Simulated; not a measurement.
# Zn2W2O8, PBE: a self-consistent calculation at fixed positions

Program: an electronic-structure code (development build), plane waves with its own PAW datasets. The cell is strained, with displaced atoms. It was generated, and needn't be a real material.

## Input

Lengths are in Å, energies in eV and positions fractional. Keys for the starting density, mixing and convergence are left out.

```yaml
crystal:
  lattice:
    - [4.82705001, -0.04372909, -0.1010937]
    - [-0.05330115, 5.84921346, 0.00744502]
    - [-0.16206908, 0.00691889, 5.12161159]
  atoms:
    - { symbol: Zn, position: [0.49892219, 0.68723468, 0.25075797] }
    - { symbol: Zn, position: [0.49583691, 0.31713581, 0.75426301] }
    - { symbol: W, position: [0.000597, 0.17804981, 0.25234834] }
    - { symbol: W, position: [0.0018829, 0.82055817, 0.75006244] }
    - { symbol: O, position: [0.24765138, 0.36092027, 0.38911371] }
    - { symbol: O, position: [0.75604789, 0.35618483, 0.11069129] }
    - { symbol: O, position: [0.75901837, 0.6450701, 0.61369686] }
    - { symbol: O, position: [0.24536557, 0.64549216, 0.88636806] }
    - { symbol: O, position: [0.20336458, 0.89427346, 0.47726535] }
    - { symbol: O, position: [0.80199695, 0.89125952, 0.01972704] }
    - { symbol: O, position: [0.80040839, 0.10044227, 0.52522062] }
    - { symbol: O, position: [0.19933493, 0.10630622, 0.97635075] }
kpoints:
  mp_grid: { grid: [4, 3, 4], shift: [0.5, 0.0, 0.5] }
magnetization:
  spin_polarized: false
scf:
  occupations: { method: fermi_dirac, width: 0.062 }
  lower_state_search: "off"
hamiltonian:
  pseudopotentials: { kind: paw }
  xc: pbe
basis:
  ecutwfc: 420
```

## Result

- Free energy: -31947.5399 eV per cell, -2662.2950 eV per atom (its zero depends on the PAW datasets)
- Energy extrapolated to zero smearing: -31947.5399 eV per cell
- Valence electrons: 100
- k-points at the start of the run: 24
- Spin: not polarised

Electrons near each atom are the smooth valence density's integral over a sphere (radii in Å: Zn 1.40, W 1.40, O 0.95). The spheres may overlap, only waves up to 11 Å⁻¹ are summed, and the values aren't ionic charges.

| Atom | Electrons |
|---|---|
| Zn 1 | 10.85 |
| Zn 2 | 10.86 |
| W 3 | 14.49 |
| W 4 | 14.83 |
| O 5 | 5.85 |
| O 6 | 5.83 |
| O 7 | 5.90 |
| O 8 | 5.87 |
| O 9 | 5.84 |
| O 10 | 5.85 |
| O 11 | 5.83 |
| O 12 | 5.84 |

Long-wave Fourier components of the smooth valence density, as its integral over the cell times exp(-iG·r), in electrons:

| h k l | d, Å | Re | Im |
|---|---|---|---|
| 0 1 0 | 5.848 | 5.22 | 0.55 |
| 0 0 1 | 5.117 | 0.11 | 0.38 |
| 1 0 0 | 4.821 | 7.97 | -0.56 |
| 0 1 1 | 3.855 | -7.80 | -0.37 |
| 0 1 -1 | 3.847 | 7.37 | -0.21 |
| 1 -1 0 | 3.753 | 19.4 | 0.10 |
| 1 1 0 | 3.687 | 18.9 | 0.28 |
| 1 0 -1 | 3.605 | -0.27 | -0.04 |
| 1 0 1 | 3.420 | -0.06 | 0.36 |
| 1 -1 -1 | 3.089 | -28.6 | -0.95 |
| 1 1 -1 | 3.048 | 28.8 | 0.07 |
| 1 -1 1 | 2.967 | 27.5 | -0.15 |
| 1 1 1 | 2.938 | -27.3 | -0.10 |
| 0 2 0 | 2.924 | -19.8 | 0.44 |

This state isn't known to be the ground state.
